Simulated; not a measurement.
# Ag4Eu2, PBEsol: a self-consistent calculation at fixed positions

Program: an electronic-structure code (development build), plane waves with its own PAW datasets. The cell is strained, with displaced atoms. It was generated, and needn't be a real material.

## Input

Lengths are in Å, energies in eV and positions fractional. Keys for the starting density, mixing and convergence are left out.

```yaml
crystal:
  lattice:
    - [-2.406007, 3.764158, 4.057442]
    - [4.785196, -0.008588, -0.007745]
    - [2.392485, 3.776584, -4.076715]
  atoms:
    - { symbol: Ag, position: [0.229164, 0.180631, 0.882003] }
    - { symbol: Ag, position: [0.616734, 0.182671, 0.27275] }
    - { symbol: Ag, position: [0.766645, 0.820537, 0.113639] }
    - { symbol: Ag, position: [0.398195, 0.834318, 0.736089] }
    - { symbol: Eu, position: [0.788682, 0.522603, 0.716037] }
    - { symbol: Eu, position: [0.199456, 0.441915, 0.281987] }
kpoints:
  mp_grid: { grid: [3, 5, 3], shift: [0.0, 0.0, 0.5] }
magnetization:
  spin_polarized: true
scf:
  occupations: { method: methfessel_paxton, width: 0.2304 }
hamiltonian:
  pseudopotentials: { kind: paw }
  xc: pbesol
basis:
  ecutwfc: 420
```

## Result

- Free energy: -47419.3425 eV per cell, -7903.2238 eV per atom (its zero depends on the PAW datasets)
- Energy extrapolated to zero smearing: -47419.3684 eV per cell
- Valence electrons: 110
- k-points at the start of the run: 23
- Spin: collinear
- Total spin moment of the cell: about 14.2 μB

Electrons near each atom are the smooth valence density's integral over a sphere (radii in Å: Ag 1.40, Eu 1.40). The spheres may overlap, only waves up to 11 Å⁻¹ are summed, and the values aren't ionic charges. The spin moments are the program's own, from other spheres that don't overlap.

| Atom | Electrons | Spin moment, μB |
|---|---|---|
| Ag 1 | 18.10 | 0.00 |
| Ag 2 | 18.11 | 0.00 |
| Ag 3 | 18.12 | 0.00 |
| Ag 4 | 18.11 | 0.00 |
| Eu 5 | 14.76 | 6.78 |
| Eu 6 | 14.75 | 6.79 |

Long-wave Fourier components of the smooth valence density, as its integral over the cell times exp(-iG·r), in electrons:

| h k l | d, Å | Re | Im |
|---|---|---|---|
| 0 0 1 | 5.542 | 15.4 | 0.42 |
| 1 0 0 | 5.513 | -14.2 | 1.55 |
| 1 -1 -1 | 4.129 | 6.66 | 2.47 |
| 0 1 0 | 4.117 | 3.40 | -3.42 |
| 1 0 -1 | 4.063 | -12.2 | 0.98 |
| 1 -1 0 | 4.047 | 0.26 | 0.35 |
| 0 1 1 | 4.034 | -1.49 | 2.43 |
| 1 0 1 | 3.770 | 19.6 | -1.98 |
| 1 -1 -2 | 2.870 | 22.5 | 0.58 |
| 2 -1 -1 | 2.867 | -24.7 | 0.02 |
| 0 1 -1 | 2.867 | 21.5 | 0.46 |
| 1 1 0 | 2.855 | -24.9 | -2.10 |
| 1 -1 1 | 2.789 | 32.9 | -0.40 |
| 2 -1 0 | 2.785 | 35.4 | -1.71 |

This state isn't known to be the ground state.
